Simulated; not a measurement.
# GaNi3N, a composed functional: a self-consistent calculation at fixed positions

Program: an electronic-structure code (development build), plane waves with its own PAW datasets. The cell is a known structure type with other elements put in, at an estimated volume. It was generated, and needn't be a real material.

## Input

Lengths are in Å, energies in eV and positions fractional. Keys for the starting density, mixing and convergence are left out.

```yaml
crystal:
  lattice:
    - [3.7622693, 0.0, 0.0]
    - [0.0, 3.7622693, 0.0]
    - [0.0, 0.0, 3.7622693]
  atoms:
    - { symbol: Ga, position: [0.0, 0.0, 0.0] }
    - { symbol: Ni, position: [0.0, 0.5, 0.5], spin: 2.0 }
    - { symbol: Ni, position: [0.5, 0.0, 0.5], spin: 2.0 }
    - { symbol: Ni, position: [0.5, 0.5, 0.0], spin: 2.0 }
    - { symbol: "N", position: [0.5, 0.5, 0.5] }
kpoints:
  mp_grid: { grid: [3, 3, 3], shift: [0, 0, 0] }
magnetization:
  spin_polarized: true
scf:
  occupations: { method: fermi_dirac }
hamiltonian:
  pseudopotentials: { kind: paw }
  xc: { exchange: pbesol, correlation: pbesol, exx: { coeff: 0.208 } }
basis:
  ecutwfc: 420
```

## Result

The hybrid ran on the mesh above. Its free energy and density were then corrected to a 5×5×5 mesh, by adding the change that a PBEsol run showed between the two meshes.

- Free energy: -21569.1433 eV per cell, -4313.8287 eV per atom (its zero depends on the PAW datasets)
- Valence electrons: 72
- k-points at the start of the run: 4
- Spin: collinear, with every site's spin moment under 0.01 μB

Electrons near each atom are the smooth valence density's integral over a sphere (radii in Å: Ga 1.40, Ni 1.38, N 1.02). The spheres may overlap, only waves up to 11 Å⁻¹ are summed, and the values aren't ionic charges.

| Atom | Electrons |
|---|---|
| Ga 1 | 12.10 |
| Ni 2 | 18.40 |
| Ni 3 | 18.40 |
| Ni 4 | 18.40 |
| N 5 | 5.22 |

Long-wave Fourier components of the smooth valence density, as its integral over the cell times exp(-iG·r), in electrons:

| h k l | d, Å | Re | Im |
|---|---|---|---|
| 0 0 1 | 3.762 | -8.69 | 0.00 |
| 0 1 0 | 3.762 | -8.69 | 0.00 |
| 1 0 0 | 3.762 | -8.69 | 0.00 |
| 0 1 1 | 2.660 | -1.46 | 0.00 |
| 0 1 -1 | 2.660 | -1.46 | 0.00 |
| 1 0 1 | 2.660 | -1.46 | 0.00 |
| 1 0 -1 | 2.660 | -1.46 | 0.00 |
| 1 1 0 | 2.660 | -1.46 | 0.00 |
| 1 -1 0 | 2.660 | -1.46 | 0.00 |
| 1 1 1 | 2.172 | 38.7 | 0.00 |
| 1 1 -1 | 2.172 | 38.7 | 0.00 |
| 1 -1 1 | 2.172 | 38.7 | 0.00 |
| 1 -1 -1 | 2.172 | 38.7 | 0.00 |
| 0 0 2 | 1.881 | 38.3 | 0.00 |

This state isn't known to be the ground state.
